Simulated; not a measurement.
# Er2, r2SCAN0: a self-consistent calculation at fixed positions

Program: an electronic-structure code (development build), plane waves with its own PAW datasets. The cell is a known structure type with other elements put in, then strained and with its atoms displaced. It was generated, and needn't be a real material.

## Input

Lengths are in Å, energies in eV and positions fractional. Keys for the starting density, mixing and convergence are left out.

```yaml
crystal:
  lattice:
    - [1.763401, 3.018836, -0.03131]
    - [-1.822548, 3.052984, 2.5e-05]
    - [-0.049654, -0.028621, 5.534881]
  atoms:
    - { symbol: Er, position: [0.321107, 0.334498, 0.261082], spin: 3.0 }
    - { symbol: Er, position: [0.665803, 0.660396, 0.776506], spin: -3.0 }
kpoints:
  mp_grid: { grid: [4, 4, 2], shift: [0, 0, 0] }
magnetization:
  spin_polarized: true
scf:
  occupations: { method: fermi_dirac }
hamiltonian:
  pseudopotentials: { kind: paw }
  xc: r2scan0
basis:
  ecutwfc: 500
```

## Result

The hybrid ran on the mesh above. Its free energy and density were then corrected to a 6×6×3 mesh, by adding the change that an r2SCAN run showed between the two meshes.

- Free energy: -24191.0419 eV per cell, -12095.5210 eV per atom (its zero depends on the PAW datasets)
- Valence electrons: 44
- k-points at the start of the run: 20
- Spin: collinear
- Total spin moment of the cell: about 0.2 μB

Electrons near each atom are the smooth valence density's integral over a sphere (radii in Å: Er 1.40). The spheres may overlap, only waves up to 11 Å⁻¹ are summed, and the values aren't ionic charges. The spin moments are the program's own, from other spheres that don't overlap.

| Atom | Electrons | Spin moment, μB |
|---|---|---|
| Er 1 | 19.76 | 3.20 |
| Er 2 | 19.76 | -3.23 |

Long-wave Fourier components of the smooth valence density, as its integral over the cell times exp(-iG·r), in electrons:

| h k l | d, Å | Re | Im |
|---|---|---|---|
| 0 0 1 | 5.534 | 1.83 | -0.22 |
| 0 1 0 | 3.114 | -15.2 | -0.25 |
| 1 0 0 | 3.061 | -13.5 | -0.56 |
| 1 1 0 | 3.035 | -14.6 | -0.84 |
| 0 0 2 | 2.767 | -26.1 | 6.28 |
| 0 1 1 | 2.725 | -23.3 | 2.39 |
| 1 0 -1 | 2.702 | 22.5 | 3.62 |
| 0 1 -1 | 2.702 | 21.8 | 2.94 |
| 1 1 -1 | 2.673 | -22.9 | -4.06 |
| 1 0 1 | 2.655 | -23.6 | 1.83 |
| 1 1 1 | 2.650 | 21.8 | -1.33 |
| 0 1 2 | 2.079 | 9.10 | -2.05 |
| 1 0 -2 | 2.074 | 11.3 | 3.20 |
| 0 1 -2 | 2.058 | 12.3 | 3.14 |

A later search on this cell and these settings reached a state 67 meV per atom lower, so the state above isn't the ground state. A hybrid can settle in a wrong state on a partly filled d or f shell, so these values are doubtful.
